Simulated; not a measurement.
# RbLi4O6K2, r2SCAN: a self-consistent calculation at fixed positions

Program: an electronic-structure code (development build), plane waves with its own PAW datasets. The cell is a known structure type with other elements put in, at an estimated volume. It was generated, and needn't be a real material.

## Input

Lengths are in Å, energies in eV and positions fractional. Keys for the starting density, mixing and convergence are left out.

```yaml
crystal:
  lattice:
    - [6.48874, 0.0, 0.0]
    - [-3.24437, 5.619419, 0.0]
    - [0.0, 0.0, 5.592762]
  atoms:
    - { symbol: Rb, position: [0.0, 0.0, 0.0] }
    - { symbol: Li, position: [0.5, 0.5, 0.0] }
    - { symbol: Li, position: [0.5, 0.0, 0.0] }
    - { symbol: Li, position: [0.0, 0.5, 0.0] }
    - { symbol: O, position: [0.1592, 0.8408, 0.2164] }
    - { symbol: O, position: [0.1592, 0.3184, 0.2164] }
    - { symbol: O, position: [0.6816, 0.8408, 0.2164] }
    - { symbol: O, position: [0.8408, 0.1592, 0.7836] }
    - { symbol: O, position: [0.3184, 0.1592, 0.7836] }
    - { symbol: O, position: [0.8408, 0.6816, 0.7836] }
    - { symbol: K, position: [0.3333, 0.6667, 0.6259] }
    - { symbol: K, position: [0.6667, 0.3333, 0.3741] }
    - { symbol: Li, position: [0.0, 0.0, 0.5] }
kpoints:
  mp_grid: { grid: [3, 3, 3], shift: [0.0, 0.0, 0.5] }
magnetization:
  spin_polarized: false
scf:
  occupations: { method: gaussian, width: 0.0133 }
  lower_state_search: "off"
hamiltonian:
  pseudopotentials: { kind: paw }
  xc: r2scan
basis:
  ecutwfc: 500
```

## Result

- Free energy: -10586.7542 eV per cell, -814.3657 eV per atom (its zero depends on the PAW datasets)
- Energy extrapolated to zero smearing: -10586.7531 eV per cell
- Valence electrons: 75
- k-points at the start of the run: 10
- Spin: not polarised

Electrons near each atom are the smooth valence density's integral over a sphere (radii in Å: Rb 1.40, Li 1.40, O 0.95, K 1.40). The spheres may overlap, only waves up to 11 Å⁻¹ are summed, and the values aren't ionic charges.

| Atom | Electrons |
|---|---|
| Rb 1 | 8.00 |
| Li 2 | 2.68 |
| Li 3 | 2.68 |
| Li 4 | 2.68 |
| O 5 | 5.47 |
| O 6 | 5.47 |
| O 7 | 5.47 |
| O 8 | 5.47 |
| O 9 | 5.47 |
| O 10 | 5.47 |
| K 11 | 7.80 |
| K 12 | 7.80 |
| Li 13 | 2.56 |

Long-wave Fourier components of the smooth valence density, as its integral over the cell times exp(-iG·r), in electrons:

| h k l | d, Å | Re | Im |
|---|---|---|---|
| 0 1 0 | 5.619 | 7.26 | 0.00 |
| 1 0 0 | 5.619 | 7.26 | 0.00 |
| 1 -1 0 | 5.619 | 7.26 | 0.00 |
| 0 0 1 | 5.593 | 8.57 | 0.00 |
| 0 1 1 | 3.964 | 7.38 | 0.00 |
| 0 1 -1 | 3.964 | 6.59 | 0.00 |
| 1 0 1 | 3.964 | 6.59 | 0.00 |
| 1 0 -1 | 3.964 | 7.38 | 0.00 |
| 1 -1 1 | 3.964 | 7.39 | 0.00 |
| 1 -1 -1 | 3.964 | 6.60 | 0.00 |
| 1 1 0 | 3.244 | 5.62 | 0.00 |
| 2 -1 0 | 3.244 | 5.62 | 0.00 |
| 1 -2 0 | 3.244 | 5.62 | 0.00 |
| 0 2 0 | 2.810 | -6.77 | 0.00 |

This state isn't known to be the ground state.
